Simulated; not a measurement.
# Rh4Tb2, PBE: a self-consistent calculation at fixed positions

Program: an electronic-structure code (development build), plane waves with its own PAW datasets. The cell is strained, with displaced atoms. It was generated, and needn't be a real material.

## Input

Lengths are in Å, energies in eV and positions fractional. Keys for the starting density, mixing and convergence are left out.

```yaml
crystal:
  lattice:
    - [-0.00079, 3.731197, 3.70807]
    - [3.76547, -0.027569, 3.734849]
    - [3.75592, 3.748427, -0.018019]
  atoms:
    - { symbol: Rh, position: [0.622418, 0.63143, 0.621647] }
    - { symbol: Rh, position: [0.115736, 0.628106, 0.63164] }
    - { symbol: Rh, position: [0.625287, 0.628478, 0.121427] }
    - { symbol: Rh, position: [0.615563, 0.132927, 0.631723] }
    - { symbol: Tb, position: [0.001663, 0.000562, 0.996209] }
    - { symbol: Tb, position: [0.264643, 0.241435, 0.247281] }
kpoints:
  mp_grid: { grid: [4, 4, 4], shift: [0.5, 0.5, 0.5] }
magnetization:
  spin_polarized: false
scf:
  occupations: { method: fermi_dirac }
  lower_state_search: "off"
hamiltonian:
  pseudopotentials: { kind: paw }
  xc: pbe
basis:
  ecutwfc: 420
```

## Result

- Free energy: -45492.8633 eV per cell, -7582.1439 eV per atom (its zero depends on the PAW datasets)
- Energy extrapolated to zero smearing: -45492.0386 eV per cell
- Valence electrons: 106
- k-points at the start of the run: 32
- Spin: not polarised

Electrons near each atom are the smooth valence density's integral over a sphere (radii in Å: Rh 1.40, Tb 1.40). The spheres may overlap, only waves up to 11 Å⁻¹ are summed, and the values aren't ionic charges.

| Atom | Electrons |
|---|---|
| Rh 1 | 16.41 |
| Rh 2 | 16.41 |
| Rh 3 | 16.40 |
| Rh 4 | 16.40 |
| Tb 5 | 16.98 |
| Tb 6 | 16.98 |

Long-wave Fourier components of the smooth valence density, as its integral over the cell times exp(-iG·r), in electrons:

| h k l | d, Å | Re | Im |
|---|---|---|---|
| 0 1 0 | 4.353 | -3.41 | 4.79 |
| 0 0 1 | 4.338 | -3.43 | 5.66 |
| 1 0 0 | 4.311 | -5.99 | 4.25 |
| 1 1 1 | 4.310 | -4.51 | -4.02 |
| 0 1 1 | 3.761 | 0.17 | -0.71 |
| 1 0 1 | 3.753 | 0.25 | 1.20 |
| 1 1 0 | 3.730 | -1.19 | 0.32 |
| 0 1 -1 | 2.662 | 20.9 | 0.22 |
| 1 -1 0 | 2.660 | 20.9 | -2.67 |
| 1 1 2 | 2.653 | 20.8 | -1.21 |
| 1 2 1 | 2.652 | 20.9 | 1.18 |
| 1 0 -1 | 2.646 | 20.8 | -1.31 |
| 2 1 1 | 2.630 | 20.7 | -1.61 |
| 1 -1 1 | 2.272 | 19.5 | -19.7 |

This state isn't known to be the ground state.
